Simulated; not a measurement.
# B2Ir3Er, r2SCAN: a self-consistent calculation at fixed positions

Program: an electronic-structure code (development build), plane waves with its own PAW datasets. The cell is strained, with displaced atoms. It was generated, and needn't be a real material.

## Input

Lengths are in Å, energies in eV and positions fractional. Keys for the starting density, mixing and convergence are left out.

```yaml
crystal:
  lattice:
    - [5.493437, -0.04443, -0.064641]
    - [2.785239, -4.701768, 0.034936]
    - [0.103005, 0.043931, -3.229753]
  atoms:
    - { symbol: B, position: [0.328872, 0.326405, 0.994643] }
    - { symbol: B, position: [0.629934, 0.623905, 0.008726] }
    - { symbol: Ir, position: [0.492793, 0.508843, 0.538772] }
    - { symbol: Ir, position: [0.021784, 0.546255, 0.410077] }
    - { symbol: Ir, position: [0.510828, 0.014764, 0.460227] }
    - { symbol: Er, position: [0.9361, 0.050457, 0.966421] }
kpoints:
  mp_grid: { grid: [4, 4, 6], shift: [0.5, 0.5, 0.0] }
magnetization:
  spin_polarized: false
scf:
  occupations: { method: fermi_dirac }
  lower_state_search: standard
hamiltonian:
  pseudopotentials: { kind: paw }
  xc: r2scan
basis:
  ecutwfc: 500
```

## Result

- Free energy: -48258.5617 eV per cell, -8043.0936 eV per atom (its zero depends on the PAW datasets)
- Energy extrapolated to zero smearing: -48258.3504 eV per cell
- Valence electrons: 79
- k-points at the start of the run: 48
- Spin: not polarised

Electrons near each atom are the smooth valence density's integral over a sphere (radii in Å: B 1.15, Ir 1.40, Er 1.40). The spheres may overlap, only waves up to 11 Å⁻¹ are summed, and the values aren't ionic charges.

| Atom | Electrons |
|---|---|
| B 1 | 3.33 |
| B 2 | 3.13 |
| Ir 3 | 16.60 |
| Ir 4 | 16.32 |
| Ir 5 | 16.26 |
| Er 6 | 20.10 |

Long-wave Fourier components of the smooth valence density, as its integral over the cell times exp(-iG·r), in electrons:

| h k l | d, Å | Re | Im |
|---|---|---|---|
| 1 1 0 | 4.770 | 4.63 | 8.88 |
| 1 0 0 | 4.698 | 0.54 | 5.22 |
| 0 1 0 | 4.678 | 1.69 | -2.69 |
| 0 0 1 | 3.227 | -11.8 | -2.68 |
| 2 1 0 | 2.744 | 5.98 | 9.96 |
| 1 2 0 | 2.732 | 4.06 | -5.09 |
| 1 0 1 | 2.727 | 19.3 | 3.69 |
| 1 1 1 | 2.703 | 21.3 | 8.09 |
| 0 1 -1 | 2.692 | 16.4 | -9.08 |
| 1 -1 0 | 2.691 | 3.33 | 8.10 |
| 1 1 -1 | 2.644 | 16.8 | -14.7 |
| 0 1 1 | 2.622 | 19.9 | -3.11 |
| 1 0 -1 | 2.598 | 21.4 | 7.60 |
| 2 2 0 | 2.385 | 30.5 | -7.10 |

This state isn't known to be the ground state.
